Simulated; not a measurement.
# Pd4O4, r2SCAN: a self-consistent calculation at fixed positions

Program: an electronic-structure code (development build), plane waves with its own PAW datasets. The cell is strained, with displaced atoms. It was generated, and needn't be a real material.

## Input

Lengths are in Å, energies in eV and positions fractional. Keys for the starting density, mixing and convergence are left out.

```yaml
crystal:
  lattice:
    - [6.068821, 0.07403, -0.06546]
    - [0.07403, 5.916865, -0.076029]
    - [-0.056732, -0.065891, 5.376166]
  atoms:
    - { symbol: Pd, position: [0.995046, 0.008697, 0.001517] }
    - { symbol: Pd, position: [0.994998, 0.494046, 0.00411] }
    - { symbol: Pd, position: [0.506677, 0.002002, 0.993697] }
    - { symbol: Pd, position: [0.499362, 0.502359, 0.998356] }
    - { symbol: O, position: [0.244755, 0.255565, 0.497899] }
    - { symbol: O, position: [0.236394, 0.738184, 0.502675] }
    - { symbol: O, position: [0.737585, 0.238375, 0.494021] }
    - { symbol: O, position: [0.751489, 0.750324, 0.493915] }
kpoints:
  mp_grid: { grid: [3, 3, 4], shift: [0.0, 0.5, 0.5] }
magnetization:
  spin_polarized: false
scf:
  occupations: { method: fermi_dirac }
  lower_state_search: "off"
hamiltonian:
  pseudopotentials: { kind: paw }
  xc: r2scan
basis:
  ecutwfc: 500
```

## Result

- Free energy: -30186.2644 eV per cell, -3773.2830 eV per atom (its zero depends on the PAW datasets)
- Energy extrapolated to zero smearing: -30185.8269 eV per cell
- Valence electrons: 96
- k-points at the start of the run: 18
- Spin: not polarised

Electrons near each atom are the smooth valence density's integral over a sphere (radii in Å: Pd 1.40, O 0.95). The spheres may overlap, only waves up to 11 Å⁻¹ are summed, and the values aren't ionic charges.

| Atom | Electrons |
|---|---|
| Pd 1 | 16.73 |
| Pd 2 | 16.72 |
| Pd 3 | 16.73 |
| Pd 4 | 16.72 |
| O 5 | 5.11 |
| O 6 | 5.11 |
| O 7 | 5.11 |
| O 8 | 5.11 |

Long-wave Fourier components of the smooth valence density, as the integral over the cell of the density times exp(-iG·r), in electrons:

| h k l | d, Å | Re | Im |
|---|---|---|---|
| 1 0 0 | 6.066 | 0.28 | 1.62 |
| 0 1 0 | 5.914 | -0.20 | -1.43 |
| 0 0 1 | 5.374 | 39.6 | -0.17 |
| 1 1 0 | 4.287 | -0.07 | 0.97 |
| 1 -1 0 | 4.184 | -0.06 | 2.22 |
| 1 0 -1 | 4.065 | -0.64 | 2.58 |
| 0 1 -1 | 4.027 | 0.32 | -1.88 |
| 1 0 1 | 3.982 | 0.14 | 0.26 |
| 0 1 1 | 3.929 | -0.01 | -0.65 |
| 1 1 -1 | 3.406 | 0.21 | -2.11 |
| 1 -1 1 | 3.306 | -0.02 | 1.26 |
| 1 1 1 | 3.299 | 0.13 | -2.11 |
| 1 -1 -1 | 3.297 | -0.02 | 1.86 |
| 2 0 0 | 3.033 | 29.4 | -1.04 |

This state isn't known to be the ground state.
